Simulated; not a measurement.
# P2Hg4, r2SCAN: a self-consistent calculation at fixed positions

Program: an electronic-structure code (development build), plane waves with its own PAW datasets. The cell is a known structure type with other elements put in, at an estimated volume. It was generated, and needn't be a real material.

## Input

Lengths are in Å, energies in eV and positions fractional. Keys for the starting density, mixing and convergence are left out.

```yaml
crystal:
  lattice:
    - [0.0, 5.091009, 5.091009]
    - [5.091009, 0.0, 5.091009]
    - [5.091009, 5.091009, 0.0]
  atoms:
    - { symbol: P, position: [0.0, 0.0, 0.0] }
    - { symbol: P, position: [0.25, 0.25, 0.25] }
    - { symbol: Hg, position: [0.125, 0.125, 0.125] }
    - { symbol: Hg, position: [0.625, 0.125, 0.125] }
    - { symbol: Hg, position: [0.125, 0.125, 0.625] }
    - { symbol: Hg, position: [0.125, 0.625, 0.125] }
kpoints:
  mp_grid: { grid: [3, 3, 3], shift: [0.0, 0.0, 0.0] }
magnetization:
  spin_polarized: false
scf:
  occupations: { method: fermi_dirac }
  lower_state_search: "off"
hamiltonian:
  pseudopotentials: { kind: paw }
  xc: r2scan
basis:
  ecutwfc: 500
```

## Result

- Free energy: -56823.8489 eV per cell, -9470.6415 eV per atom (its zero depends on the PAW datasets)
- Energy extrapolated to zero smearing: -56823.7504 eV per cell
- Valence electrons: 90
- k-points at the start of the run: 4
- Spin: not polarised

Electrons near each atom are the smooth valence density's integral over a sphere (radii in Å: P 1.39, Hg 1.40). The spheres may overlap, only waves up to 11 Å⁻¹ are summed, and the values aren't ionic charges.

| Atom | Electrons |
|---|---|
| P 1 | 5.75 |
| P 2 | 5.75 |
| Hg 3 | 18.97 |
| Hg 4 | 18.97 |
| Hg 5 | 18.97 |
| Hg 6 | 18.97 |

Long-wave Fourier components of the smooth valence density, as its integral over the cell times exp(-iG·r), in electrons:

| h k l | d, Å | Re | Im |
|---|---|---|---|
| 0 0 1 | 5.879 | 28.4 | -28.4 |
| 0 1 0 | 5.879 | 28.4 | -28.4 |
| 1 0 0 | 5.879 | 28.4 | -28.4 |
| 1 1 1 | 5.879 | 28.4 | 28.4 |
| 0 1 -1 | 3.600 | 4.98 | 0.00 |
| 1 0 -1 | 3.600 | 4.98 | 0.00 |
| 1 1 2 | 3.600 | 4.98 | 0.00 |
| 1 2 1 | 3.600 | 4.98 | 0.00 |
| 1 -1 0 | 3.600 | 4.98 | 0.00 |
| 2 1 1 | 3.600 | 4.98 | 0.00 |
| 0 1 2 | 3.070 | -16.1 | -16.1 |
| 0 2 1 | 3.070 | -16.1 | -16.1 |
| 1 0 2 | 3.070 | -16.1 | -16.1 |
| 1 1 -1 | 3.070 | -16.1 | 16.1 |

This state isn't known to be the ground state.
